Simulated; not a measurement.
# PtSe2P, PBE: a self-consistent calculation at fixed positions

Program: an electronic-structure code (development build), plane waves with its own PAW datasets. The system is an isolated atom, molecule or cluster in a periodic box.

## Input

Lengths are in Å, energies in eV and positions fractional. Keys for the starting density, mixing and convergence are left out.

```yaml
crystal:
  lattice:
    - [14.517321, 0.0, 0.0]
    - [0.0, 14.517321, 0.0]
    - [0.0, 0.0, 14.517321]
  atoms:
    - { symbol: Pt, position: [0.5, 0.5, 0.5] }
    - { symbol: Se, position: [0.538697367, 0.508654079, 0.344820139] }
    - { symbol: Se, position: [0.461302633, 0.508654079, 0.655179861] }
    - { symbol: P, position: [0.620500109, 0.38728913, 0.334811135] }
kpoints:
  mp_grid: { grid: [1, 1, 1], shift: [0.0, 0.0, 0.0] }
magnetization:
  spin_polarized: false
scf:
  occupations: { method: gaussian, width: 0.0179 }
  lower_state_search: "off"
hamiltonian:
  pseudopotentials: { kind: paw }
  xc: pbe
basis:
  ecutwfc: 420
```

## Result

- Free energy: -24212.5526 eV per cell, -6053.1382 eV per atom (its zero depends on the PAW datasets)
- Energy extrapolated to zero smearing: -24212.5447 eV per cell
- Valence electrons: 55
- k-points at the start of the run: 1
- Spin: not polarised

Electrons near each atom are the smooth valence density's integral over a sphere (radii in Å: Pt 1.40, Se 1.40, P 1.39). The spheres may overlap, only waves up to 11 Å⁻¹ are summed, and the values aren't ionic charges.

| Atom | Electrons |
|---|---|
| Pt 1 | 16.87 |
| Se 2 | 15.18 |
| Se 3 | 14.82 |
| P 4 | 4.18 |

Long-wave Fourier components of the smooth valence density, as its integral over the cell times exp(-iG·r), in electrons:

| h k l | d, Å | Re | Im |
|---|---|---|---|
| 0 0 1 | 14.517 | -37.7 | -3.91 |
| 0 1 0 | 14.517 | -52.5 | -1.34 |
| 1 0 0 | 14.517 | -51.5 | 3.18 |
| 0 1 1 | 10.265 | 33.7 | 3.38 |
| 0 1 -1 | 10.265 | 38.7 | -2.28 |
| 1 0 1 | 10.265 | 44.4 | 1.15 |
| 1 0 -1 | 10.265 | 26.9 | -4.25 |
| 1 1 0 | 10.265 | 51.4 | -1.81 |
| 1 -1 0 | 10.265 | 47.4 | -2.82 |
| 1 1 1 | 8.382 | -41.5 | -2.27 |
| 1 1 -1 | 8.382 | -29.2 | 4.24 |
| 1 -1 1 | 8.382 | -43.1 | 0.62 |
| 1 -1 -1 | 8.382 | -23.8 | 1.93 |
| 0 0 2 | 7.259 | 3.61 | 3.45 |

This state isn't known to be the ground state.
